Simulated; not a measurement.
# ThAg2, RPBE: a self-consistent calculation at fixed positions

Program: an electronic-structure code (development build), plane waves with its own PAW datasets. The cell matches entry 1509724 of the Crystallography Open Database, at 1.027 times its volume per atom.

## Input

Lengths are in Å, energies in eV and positions fractional. Keys for the starting density, mixing and convergence are left out.

```yaml
crystal:
  lattice:
    - [4.87992857, 0.0, 0.0]
    - [-2.43996429, 4.22613719, 0.0]
    - [0.0, 0.0, 3.38376689]
  atoms:
    - { symbol: Th, position: [0.0, 0.0, 0.0] }
    - { symbol: Ag, position: [0.3333, 0.6667, 0.5] }
    - { symbol: Ag, position: [0.6666, 0.3333, 0.5] }
kpoints:
  mp_grid: { grid: [4, 4, 5], shift: [0.0, 0.0, 0.0] }
magnetization:
  spin_polarized: false
scf:
  occupations: { method: tetrahedron }
  lower_state_search: "off"
hamiltonian:
  pseudopotentials: { kind: paw }
  xc: rpbe
basis:
  ecutwfc: 420
```

## Result

- Free energy: -28449.3480 eV per cell, -9483.1160 eV per atom (its zero depends on the PAW datasets)
- Valence electrons: 50
- k-points at the start of the run: 21
- Spin: not polarised

Electrons near each atom are the smooth valence density's integral over a sphere (radii in Å: Th 1.40, Ag 1.40). The spheres may overlap, only waves up to 11 Å⁻¹ are summed, and the values aren't ionic charges.

| Atom | Electrons |
|---|---|
| Th 1 | 8.51 |
| Ag 2 | 18.14 |
| Ag 3 | 18.14 |

Long-wave Fourier components of the smooth valence density, as its integral over the cell times exp(-iG·r), in electrons:

| h k l | d, Å | Re | Im |
|---|---|---|---|
| 1 0 0 | 4.226 | -8.82 | 0.00 |
| 1 -1 0 | 4.226 | -8.82 | 0.00 |
| 0 1 0 | 4.226 | -8.80 | 0.00 |
| 0 0 1 | 3.384 | -22.8 | 0.00 |
| 1 0 1 | 2.641 | 14.1 | 0.00 |
| 1 0 -1 | 2.641 | 14.1 | 0.00 |
| 1 -1 1 | 2.641 | 14.1 | 0.00 |
| 1 -1 -1 | 2.641 | 14.1 | 0.00 |
| 0 1 1 | 2.641 | 14.1 | 0.00 |
| 0 1 -1 | 2.641 | 14.1 | 0.00 |
| 2 -1 0 | 2.440 | 23.3 | 0.01 |
| 1 1 0 | 2.440 | 23.3 | 0.01 |
| 1 -2 0 | 2.440 | 23.3 | 0.01 |
| 2 0 0 | 2.113 | -7.58 | -0.01 |

This state isn't known to be the ground state.
